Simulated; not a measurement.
# B3LiP4N6, a composed functional: a self-consistent calculation at fixed positions

Program: an electronic-structure code (development build), plane waves with its own PAW datasets. The cell is a known structure type with other elements put in, at an estimated volume. It was generated, and needn't be a real material.

## Input

Lengths are in Å, energies in eV and positions fractional. Keys for the starting density, mixing and convergence are left out.

```yaml
crystal:
  lattice:
    - [-3.317695, 3.317695, 3.317695]
    - [3.317695, -3.317695, 3.317695]
    - [3.317695, 3.317695, -3.317695]
  atoms:
    - { symbol: B, position: [0.0, 0.5, 0.5] }
    - { symbol: B, position: [0.5, 0.0, 0.5] }
    - { symbol: B, position: [0.5, 0.5, 0.0] }
    - { symbol: Li, position: [0.0, 0.0, 0.0] }
    - { symbol: P, position: [0.5, 0.5, 0.5] }
    - { symbol: P, position: [0.5, 0.0, 0.0] }
    - { symbol: P, position: [0.0, 0.0, 0.5] }
    - { symbol: P, position: [0.0, 0.5, 0.0] }
    - { symbol: "N", position: [0.0, 0.313, 0.313] }
    - { symbol: "N", position: [0.313, 0.0, 0.313] }
    - { symbol: "N", position: [0.0, 0.687, 0.687] }
    - { symbol: "N", position: [0.687, 0.0, 0.687] }
    - { symbol: "N", position: [0.313, 0.313, 0.0] }
    - { symbol: "N", position: [0.687, 0.687, 0.0] }
kpoints:
  mp_grid: { grid: [4, 4, 4], shift: [0.0, 0.0, 0.0] }
magnetization:
  spin_polarized: false
scf:
  occupations: { method: fermi_dirac }
  lower_state_search: "off"
hamiltonian:
  pseudopotentials: { kind: paw }
  xc:
    exchange: { pbe: { weight: 1.0, kappa: 0.677, mu: 0.1781 } }
    correlation: { pbe: { weight: 1.0, beta: 0.0335 } }
basis:
  ecutwfc: 420
```

## Result

- Free energy: -5963.6324 eV per cell, -425.9737 eV per atom (its zero depends on the PAW datasets)
- Energy extrapolated to zero smearing: -5963.5743 eV per cell
- Valence electrons: 62
- k-points at the start of the run: 8
- Spin: not polarised

Electrons near each atom are the smooth valence density's integral over a sphere (radii in Å: B 1.15, Li 1.40, P 1.39, N 1.02). The spheres may overlap, only waves up to 11 Å⁻¹ are summed, and the values aren't ionic charges.

| Atom | Electrons |
|---|---|
| B 1 | 5.12 |
| B 2 | 5.12 |
| B 3 | 5.12 |
| Li 4 | 3.79 |
| P 5 | 4.03 |
| P 6 | 4.03 |
| P 7 | 4.03 |
| P 8 | 4.03 |
| N 9 | 5.15 |
| N 10 | 5.15 |
| N 11 | 5.15 |
| N 12 | 5.15 |
| N 13 | 5.15 |
| N 14 | 5.15 |

Long-wave Fourier components of the smooth valence density, as its integral over the cell times exp(-iG·r), in electrons:

| h k l | d, Å | Re | Im |
|---|---|---|---|
| 1 0 0 | 4.692 | 2.28 | 0.00 |
| 0 0 1 | 4.692 | 2.28 | 0.00 |
| 0 1 0 | 4.692 | 2.28 | 0.00 |
| 0 1 -1 | 4.692 | 2.28 | 0.00 |
| 1 0 -1 | 4.692 | 2.28 | 0.00 |
| 1 -1 0 | 4.692 | 2.28 | 0.00 |
| 1 1 -1 | 3.318 | 8.05 | 0.00 |
| 1 -1 1 | 3.318 | 8.05 | 0.00 |
| 1 -1 -1 | 3.318 | 8.05 | 0.00 |
| 1 0 1 | 2.709 | -8.55 | 0.00 |
| 1 1 0 | 2.709 | -8.55 | 0.00 |
| 0 1 1 | 2.709 | -8.55 | 0.00 |
| 0 1 -2 | 2.709 | -8.55 | 0.00 |
| 0 2 -1 | 2.709 | -8.55 | 0.00 |

This state isn't known to be the ground state.
